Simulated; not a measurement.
# Ru2Nb6, a composed functional: a self-consistent calculation at fixed positions

Program: an electronic-structure code (development build), plane waves with its own PAW datasets. The cell is a known structure type with other elements put in, at an estimated volume. It was generated, and needn't be a real material.

## Input

Lengths are in Å, energies in eV and positions fractional. Keys for the starting density, mixing and convergence are left out.

```yaml
crystal:
  lattice:
    - [0.0, 3.861246, 0.0]
    - [3.861246, 0.0, 0.0]
    - [1.930623, 1.930623, -7.965856]
  atoms:
    - { symbol: Ru, position: [0.11755, 0.11755, 0.7649] }
    - { symbol: Ru, position: [0.88245, 0.88245, 0.2351] }
    - { symbol: Nb, position: [0.5, 0.0, 0.0] }
    - { symbol: Nb, position: [0.0, 0.5, 0.0] }
    - { symbol: Nb, position: [0.75, 0.25, 0.5] }
    - { symbol: Nb, position: [0.25, 0.75, 0.5] }
    - { symbol: Nb, position: [0.62872, 0.62872, 0.74256] }
    - { symbol: Nb, position: [0.37128, 0.37128, 0.25744] }
kpoints:
  mp_grid: { grid: [5, 5, 3], shift: [0.5, 0.5, 0.5] }
magnetization:
  spin_polarized: false
scf:
  occupations: { method: gaussian, width: 0.0347 }
  lower_state_search: "off"
hamiltonian:
  pseudopotentials: { kind: paw }
  xc:
    exchange: { pbe: { weight: 1.0, kappa: 0.501, mu: 0.1425 } }
    correlation: lyp
basis:
  ecutwfc: 420
```

## Result

- Free energy: -38601.5642 eV per cell, -4825.1955 eV per atom (its zero depends on the PAW datasets)
- Energy extrapolated to zero smearing: -38601.5604 eV per cell
- Valence electrons: 110
- k-points at the start of the run: 24
- Spin: not polarised

Electrons near each atom are the smooth valence density's integral over a sphere (radii in Å: Ru 1.40, Nb 1.40). The spheres may overlap, only waves up to 11 Å⁻¹ are summed, and the values aren't ionic charges.

| Atom | Electrons |
|---|---|
| Ru 1 | 15.63 |
| Ru 2 | 15.63 |
| Nb 3 | 11.94 |
| Nb 4 | 11.94 |
| Nb 5 | 11.89 |
| Nb 6 | 11.89 |
| Nb 7 | 11.89 |
| Nb 8 | 11.89 |

Long-wave Fourier components of the smooth valence density, as its integral over the cell times exp(-iG·r), in electrons:

| h k l | d, Å | Re | Im |
|---|---|---|---|
| 0 0 1 | 7.966 | 1.67 | 0.00 |
| 0 0 2 | 3.983 | -5.53 | 0.00 |
| 0 1 0 | 3.753 | 5.32 | 0.00 |
| 0 1 1 | 3.753 | 5.32 | 0.00 |
| 1 0 0 | 3.753 | 5.32 | 0.00 |
| 1 0 1 | 3.753 | 5.32 | 0.00 |
| 0 1 2 | 3.123 | -1.28 | 0.00 |
| 0 1 -1 | 3.123 | -1.28 | 0.00 |
| 1 0 2 | 3.123 | -1.28 | 0.00 |
| 1 0 -1 | 3.123 | -1.28 | 0.00 |
| 1 1 1 | 2.730 | 5.51 | 0.00 |
| 1 -1 0 | 2.730 | 5.52 | 0.00 |
| 0 0 3 | 2.655 | -3.15 | 0.00 |
| 1 1 0 | 2.583 | 1.02 | 0.00 |

This state isn't known to be the ground state.
